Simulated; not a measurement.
# Cl10Sb2, PBE: a self-consistent calculation at fixed positions

Program: an electronic-structure code (development build), plane waves with its own PAW datasets. The cell is strained, with displaced atoms. It was generated, and needn't be a real material.

## Input

Lengths are in Å, energies in eV and positions fractional. Keys for the starting density, mixing and convergence are left out.

```yaml
crystal:
  lattice:
    - [3.732644, 6.303773, 0.035328]
    - [-3.648089, 6.254955, 0.021587]
    - [0.014695, 0.035141, 7.666631]
  atoms:
    - { symbol: Cl, position: [0.35751, 0.311237, 0.539357] }
    - { symbol: Cl, position: [0.679307, 0.636871, 0.031578] }
    - { symbol: Cl, position: [0.338713, 0.343253, 0.942516] }
    - { symbol: Cl, position: [0.679355, 0.656801, 0.467453] }
    - { symbol: Sb, position: [0.349389, 0.329806, 0.253625] }
    - { symbol: Sb, position: [0.648818, 0.673345, 0.718758] }
    - { symbol: Cl, position: [0.151208, 0.136442, 0.257746] }
    - { symbol: Cl, position: [0.803348, 0.314622, 0.765388] }
    - { symbol: Cl, position: [0.661762, 0.174029, 0.268362] }
    - { symbol: Cl, position: [0.834152, 0.835786, 0.753685] }
    - { symbol: Cl, position: [0.133778, 0.672319, 0.251549] }
    - { symbol: Cl, position: [0.342788, 0.832569, 0.744641] }
kpoints:
  mp_grid: { grid: [3, 3, 3], shift: [0.0, 0.0, 0.5] }
magnetization:
  spin_polarized: false
scf:
  occupations: { method: fermi_dirac }
  lower_state_search: "off"
hamiltonian:
  pseudopotentials: { kind: paw }
  xc: pbe
basis:
  ecutwfc: 420
```

## Result

- Free energy: -23765.3764 eV per cell, -1980.4480 eV per atom (its zero depends on the PAW datasets)
- Energy extrapolated to zero smearing: -23765.3762 eV per cell
- Valence electrons: 100
- k-points at the start of the run: 14
- Spin: not polarised

Electrons near each atom are the smooth valence density's integral over a sphere (radii in Å: Cl 1.28, Sb 1.40). The spheres may overlap, only waves up to 11 Å⁻¹ are summed, and the values aren't ionic charges.

| Atom | Electrons |
|---|---|
| Cl 1 | 6.35 |
| Cl 2 | 6.26 |
| Cl 3 | 6.21 |
| Cl 4 | 6.63 |
| Sb 5 | 13.80 |
| Sb 6 | 14.39 |
| Cl 7 | 6.15 |
| Cl 8 | 6.26 |
| Cl 9 | 6.50 |
| Cl 10 | 6.31 |
| Cl 11 | 6.29 |
| Cl 12 | 6.55 |

Long-wave Fourier components of the smooth valence density, as the integral over the cell of the density times exp(-iG·r), in electrons:

| h k l | d, Å | Re | Im |
|---|---|---|---|
| 0 0 1 | 7.666 | -3.46 | 1.07 |
| 1 0 0 | 6.400 | -21.1 | 2.59 |
| 0 1 0 | 6.326 | -17.4 | -0.69 |
| 1 1 0 | 6.279 | -14.1 | 0.77 |
| 1 0 1 | 4.932 | -20.9 | -4.49 |
| 1 0 -1 | 4.894 | 25.8 | 2.05 |
| 0 1 1 | 4.883 | -25.1 | -1.40 |
| 1 1 1 | 4.879 | 26.0 | 1.05 |
| 0 1 -1 | 4.876 | 23.1 | -1.11 |
| 1 1 -1 | 4.836 | -21.8 | 0.95 |
| 0 0 2 | 3.833 | -30.3 | -0.37 |
| 1 -1 0 | 3.690 | 28.3 | -4.36 |
| 2 1 0 | 3.662 | 27.7 | 1.00 |
| 1 2 0 | 3.620 | 29.0 | -3.78 |

This state isn't known to be the ground state.
